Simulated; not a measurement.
# Ge8S8, PBE: a self-consistent calculation at fixed positions

Program: an electronic-structure code (development build), plane waves with its own PAW datasets. The cell is strained, with displaced atoms. It was generated, and needn't be a real material.

## Input

Lengths are in Å, energies in eV and positions fractional. Keys for the starting density, mixing and convergence are left out.

```yaml
crystal:
  lattice:
    - [4.439109, 0.03608, 0.050153]
    - [0.13017, 10.407578, 3.485008]
    - [0.085143, -0.042282, 7.090953]
  atoms:
    - { symbol: Ge, position: [0.114351, 0.1145, 0.074964] }
    - { symbol: Ge, position: [0.121656, 0.118873, 0.556553] }
    - { symbol: Ge, position: [0.894051, 0.875987, 0.427556] }
    - { symbol: Ge, position: [0.882488, 0.88454, 0.935176] }
    - { symbol: Ge, position: [0.57084, 0.386878, 0.176122] }
    - { symbol: Ge, position: [0.60335, 0.384216, 0.676904] }
    - { symbol: Ge, position: [0.404913, 0.621869, 0.322166] }
    - { symbol: Ge, position: [0.382287, 0.624458, 0.807639] }
    - { symbol: S, position: [0.518001, 0.850957, 0.198226] }
    - { symbol: S, position: [0.492074, 0.861317, 0.705142] }
    - { symbol: S, position: [0.492603, 0.150622, 0.312146] }
    - { symbol: S, position: [0.488256, 0.141087, 0.820417] }
    - { symbol: S, position: [0.009196, 0.650644, 0.068203] }
    - { symbol: S, position: [0.985823, 0.653399, 0.536795] }
    - { symbol: S, position: [0.989171, 0.351339, 0.446614] }
    - { symbol: S, position: [0.001846, 0.340914, 0.951853] }
kpoints:
  mp_grid: { grid: [4, 2, 3], shift: [0.5, 0.0, 0.5] }
magnetization:
  spin_polarized: false
scf:
  occupations: { method: fermi_dirac }
  lower_state_search: "off"
hamiltonian:
  pseudopotentials: { kind: paw }
  xc: pbe
basis:
  ecutwfc: 420
```

## Result

- Free energy: -41579.6318 eV per cell, -2598.7270 eV per atom (its zero depends on the PAW datasets)
- Energy extrapolated to zero smearing: -41579.6272 eV per cell
- Valence electrons: 160
- k-points at the start of the run: 12
- Spin: not polarised

Electrons near each atom are the smooth valence density's integral over a sphere (radii in Å: Ge 1.40, S 1.32). The spheres may overlap, only waves up to 11 Å⁻¹ are summed, and the values aren't ionic charges.

| Atom | Electrons |
|---|---|
| Ge 1 | 12.74 |
| Ge 2 | 12.72 |
| Ge 3 | 12.72 |
| Ge 4 | 12.70 |
| Ge 5 | 12.56 |
| Ge 6 | 12.59 |
| Ge 7 | 12.72 |
| Ge 8 | 12.58 |
| S 9 | 5.37 |
| S 10 | 5.28 |
| S 11 | 5.36 |
| S 12 | 5.29 |
| S 13 | 5.30 |
| S 14 | 5.35 |
| S 15 | 5.30 |
| S 16 | 5.28 |

Long-wave Fourier components of the smooth valence density, as its integral over the cell times exp(-iG·r), in electrons:

| h k l | d, Å | Re | Im |
|---|---|---|---|
| 0 1 0 | 10.427 | 1.09 | 1.27 |
| 0 0 1 | 6.737 | -1.15 | -2.53 |
| 0 1 1 | 6.687 | 1.82 | -0.90 |
| 0 2 0 | 5.213 | -2.75 | -0.19 |
| 0 1 -1 | 4.994 | 1.53 | -0.41 |
| 0 2 1 | 4.934 | 0.25 | 2.23 |
| 1 0 0 | 4.438 | -2.85 | -2.86 |
| 1 1 0 | 4.108 | 29.8 | 1.05 |
| 1 -1 0 | 4.059 | 36.0 | -0.71 |
| 1 1 1 | 3.745 | 0.52 | 3.03 |
| 1 0 1 | 3.735 | -0.63 | -0.80 |
| 1 0 -1 | 3.678 | 0.05 | 0.72 |
| 1 -1 -1 | 3.652 | 0.58 | 6.72 |
| 0 2 -1 | 3.614 | 2.08 | 1.22 |

This state isn't known to be the ground state.
